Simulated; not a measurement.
# F6Rb2Th, a composed functional: a self-consistent calculation at fixed positions

Program: an electronic-structure code (development build), plane waves with its own PAW datasets. The cell is strained, with displaced atoms. It was generated, and needn't be a real material.

## Input

Lengths are in Å, energies in eV and positions fractional. Keys for the starting density, mixing and convergence are left out.

```yaml
crystal:
  lattice:
    - [3.389009, 5.914451, -0.04493]
    - [-3.313889, 5.87108, -0.068706]
    - [0.013293, -0.036683, 3.814297]
  atoms:
    - { symbol: F, position: [0.215228, 0.772054, 0.520231] }
    - { symbol: F, position: [0.776158, 0.995189, 0.527095] }
    - { symbol: F, position: [0.011862, 0.203588, 0.4859] }
    - { symbol: Rb, position: [0.294908, 0.375595, 0.529581] }
    - { symbol: Rb, position: [0.63566, 0.665391, 0.485967] }
    - { symbol: F, position: [0.64647, 0.339312, 0.044921] }
    - { symbol: F, position: [0.375461, 0.986498, 0.990957] }
    - { symbol: F, position: [0.98028, 0.641207, 0.031607] }
    - { symbol: Th, position: [0.983346, 0.01287, 0.973129] }
kpoints:
  mp_grid: { grid: [3, 3, 5], shift: [0.5, 0.5, 0.0] }
magnetization:
  spin_polarized: false
scf:
  occupations: { method: fermi_dirac }
  lower_state_search: "off"
hamiltonian:
  pseudopotentials: { kind: paw }
  xc: { exchange: r2scan, correlation: pbesol }
basis:
  ecutwfc: 500
```

## Result

- Free energy: -24714.1191 eV per cell, -2746.0132 eV per atom (its zero depends on the PAW datasets)
- Energy extrapolated to zero smearing: -24714.1191 eV per cell
- Valence electrons: 72
- k-points at the start of the run: 23
- Spin: not polarised

Electrons near each atom are the smooth valence density's integral over a sphere (radii in Å: F 0.96, Rb 1.40, Th 1.40). The spheres may overlap, only waves up to 11 Å⁻¹ are summed, and the values aren't ionic charges.

| Atom | Electrons |
|---|---|
| F 1 | 6.80 |
| F 2 | 6.79 |
| F 3 | 6.80 |
| Rb 4 | 7.53 |
| Rb 5 | 7.52 |
| F 6 | 6.77 |
| F 7 | 6.72 |
| F 8 | 6.73 |
| Th 9 | 8.42 |

Long-wave Fourier components of the smooth valence density, as its integral over the cell times exp(-iG·r), in electrons:

| h k l | d, Å | Re | Im |
|---|---|---|---|
| 1 1 0 | 5.892 | 9.07 | 0.45 |
| 1 0 0 | 5.859 | 8.64 | 0.37 |
| 0 1 0 | 5.794 | 8.08 | 1.02 |
| 0 0 1 | 3.814 | -5.42 | 0.17 |
| 2 1 0 | 3.408 | 1.75 | 7.76 |
| 1 2 0 | 3.370 | 3.32 | -7.83 |
| 1 -1 0 | 3.351 | 1.49 | -1.18 |
| 1 1 -1 | 3.230 | -0.64 | -0.21 |
| 0 1 -1 | 3.209 | 1.66 | -4.40 |
| 1 0 -1 | 3.201 | -3.63 | 2.61 |
| 1 0 1 | 3.191 | 1.14 | 2.91 |
| 1 1 1 | 3.174 | -3.74 | 0.21 |
| 0 1 1 | 3.163 | 0.00 | 1.92 |
| 2 2 0 | 2.946 | -1.87 | 0.09 |

This state isn't known to be the ground state.
